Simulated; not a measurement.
# Se4Nb2Na2, PBE: a self-consistent calculation at fixed positions

Program: an electronic-structure code (development build), plane waves with its own PAW datasets. The cell is a slab in vacuum. It was generated, and needn't be a real material.

## Input

Lengths are in Å, energies in eV and positions fractional. Keys for the starting density, mixing and convergence are left out.

```yaml
crystal:
  lattice:
    - [3.481018, 0.0, 0.0]
    - [1.694497, -2.917136, 0.0]
    - [0.0, 0.0, 29.5268554]
  atoms:
    - { symbol: Se, position: [0.363393, 0.244812, 0.35141765] }
    - { symbol: Se, position: [0.666179, 0.644816, 0.61099825] }
    - { symbol: Se, position: [0.309887, 0.3186, 0.47232896] }
    - { symbol: Se, position: [0.619901, 0.613778, 0.72488492] }
    - { symbol: Nb, position: [0.996065, 0.963856, 0.41124631] }
    - { symbol: Nb, position: [0.010606, 0.928489, 0.66804808] }
    - { symbol: Na, position: [0.944848, 0.021008, 0.27511509] }
    - { symbol: Na, position: [0.938362, 0.012, 0.53842369] }
kpoints:
  mp_grid: { grid: [6, 6, 1], shift: [0.0, 0.0, 0.0] }
magnetization:
  spin_polarized: false
scf:
  occupations: { method: fermi_dirac }
hamiltonian:
  pseudopotentials: { kind: paw }
  xc: pbe
basis:
  ecutwfc: 420
efield:
  axis: 3
  dipole_correction: true
```

## Result

- Free energy: -33960.1943 eV per cell, -4245.0243 eV per atom (its zero depends on the PAW datasets)
- Energy extrapolated to zero smearing: -33960.1356 eV per cell
- Valence electrons: 108
- k-points at the start of the run: 20
- Spin: not polarised

Electrons near each atom are the smooth valence density's integral over a sphere (radii in Å: Se 1.40, Nb 1.40, Na 1.40). The spheres may overlap, only waves up to 11 Å⁻¹ are summed, and the values aren't ionic charges.

| Atom | Electrons |
|---|---|
| Se 1 | 15.16 |
| Se 2 | 15.26 |
| Se 3 | 15.20 |
| Se 4 | 15.12 |
| Nb 5 | 11.31 |
| Nb 6 | 11.46 |
| Na 7 | 8.27 |
| Na 8 | 8.40 |

Long-wave Fourier components of the smooth valence density, as the integral over the cell of the density times exp(-iG·r), in electrons:

| h k l | d, Å | Re | Im |
|---|---|---|---|
| 0 0 1 | 29.527 | -67.3 | 8.10 |
| 0 0 2 | 14.763 | -3.51 | -0.77 |
| 0 0 3 | 9.842 | 26.6 | -12.2 |
| 0 0 4 | 7.382 | -3.89 | 12.3 |
| 0 0 5 | 5.905 | -9.54 | -2.29 |
| 0 0 6 | 4.921 | -0.66 | 0.04 |
| 0 0 7 | 4.218 | 2.34 | -9.00 |
| 0 0 8 | 3.691 | 12.8 | 14.8 |
| 0 0 9 | 3.281 | -14.7 | -8.67 |
| 1 0 0 | 3.010 | 1.36 | 3.00 |
| 1 0 1 | 2.994 | -22.1 | -3.56 |
| 1 0 -1 | 2.994 | 17.3 | 11.1 |
| 1 1 0 | 2.969 | 6.57 | 1.41 |
| 1 1 1 | 2.954 | 23.1 | -3.49 |

This state isn't known to be the ground state.
